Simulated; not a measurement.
# Cm2O4, r2SCAN +U: a self-consistent calculation at fixed positions

Program: an electronic-structure code (development build), plane waves with its own PAW datasets. The cell is strained, with displaced atoms. It was generated, and needn't be a real material.

## Input

Lengths are in Å, energies in eV and positions fractional. Keys for the starting density, mixing and convergence are left out.

```yaml
crystal:
  lattice:
    - [-2.732364, -0.042252, 2.739778]
    - [2.647458, -0.004356, 2.654872]
    - [0.037896, 5.353355, -0.046608]
  atoms:
    - { symbol: Cm, position: [0.999685, 0.014123, 0.991912], spin: 7.0 }
    - { symbol: Cm, position: [0.518771, 0.506009, 0.525806], spin: 7.0 }
    - { symbol: O, position: [0.982482, 0.522317, 0.262025] }
    - { symbol: O, position: [0.513697, 0.03783, 0.77613] }
    - { symbol: O, position: [0.973785, 0.517041, 0.771492] }
    - { symbol: O, position: [0.541148, 0.967078, 0.246376] }
kpoints:
  mp_grid: { grid: [5, 5, 4], shift: [0.0, 0.5, 0.0] }
magnetization:
  spin_polarized: true
scf:
  occupations: { method: fermi_dirac }
hamiltonian:
  pseudopotentials: { kind: paw }
  xc: r2scan
  hubbard:
    projectors: all-electron-ortho-atomic
    sites: [{ species: Cm, l: f, u_eff: 6.78 }]
basis:
  ecutwfc: 500
```

## Result

- Free energy: -34677.2581 eV per cell, -5779.5430 eV per atom (its zero depends on the PAW datasets)
- Energy extrapolated to zero smearing: -34677.2095 eV per cell
- Valence electrons: 60
- k-points at the start of the run: 51
- Spin: collinear
- Total spin moment of the cell: about 12.0 μB

Electrons near each atom are the smooth valence density's integral over a sphere (radii in Å: Cm 1.40, O 0.95). The spheres may overlap, only waves up to 11 Å⁻¹ are summed, and the values aren't ionic charges. The spin moments are the program's own, from other spheres that don't overlap.

| Atom | Electrons | Spin moment, μB |
|---|---|---|
| Cm 1 | 15.62 | 6.10 |
| Cm 2 | 15.53 | 6.14 |
| O 3 | 5.64 | -0.55 |
| O 4 | 5.79 | -0.30 |
| O 5 | 5.81 | -0.27 |
| O 6 | 5.64 | -0.56 |

Long-wave Fourier components of the smooth valence density, as the integral over the cell of the density times exp(-iG·r), in electrons:

| h k l | d, Å | Re | Im |
|---|---|---|---|
| 0 0 1 | 5.352 | 1.56 | 2.94 |
| 1 0 0 | 3.869 | 0.17 | 4.56 |
| 0 1 0 | 3.749 | -0.24 | 0.51 |
| 1 0 -1 | 3.169 | 19.1 | 0.26 |
| 1 0 1 | 3.103 | 19.4 | -2.21 |
| 0 1 -1 | 3.074 | 17.9 | -0.20 |
| 0 1 1 | 3.068 | 22.2 | -2.55 |
| 1 1 0 | 2.696 | 0.34 | -0.62 |
| 1 -1 0 | 2.689 | 0.88 | -0.84 |
| 0 0 2 | 2.676 | 0.14 | 1.08 |
| 1 1 -1 | 2.424 | -0.29 | -1.08 |
| 1 -1 -1 | 2.416 | -3.26 | -0.13 |
| 1 1 1 | 2.392 | -1.22 | 2.25 |
| 1 -1 1 | 2.389 | 1.60 | 2.31 |

This state isn't known to be the ground state. An open f shell has many self-consistent states, and a run often ends in a higher one.
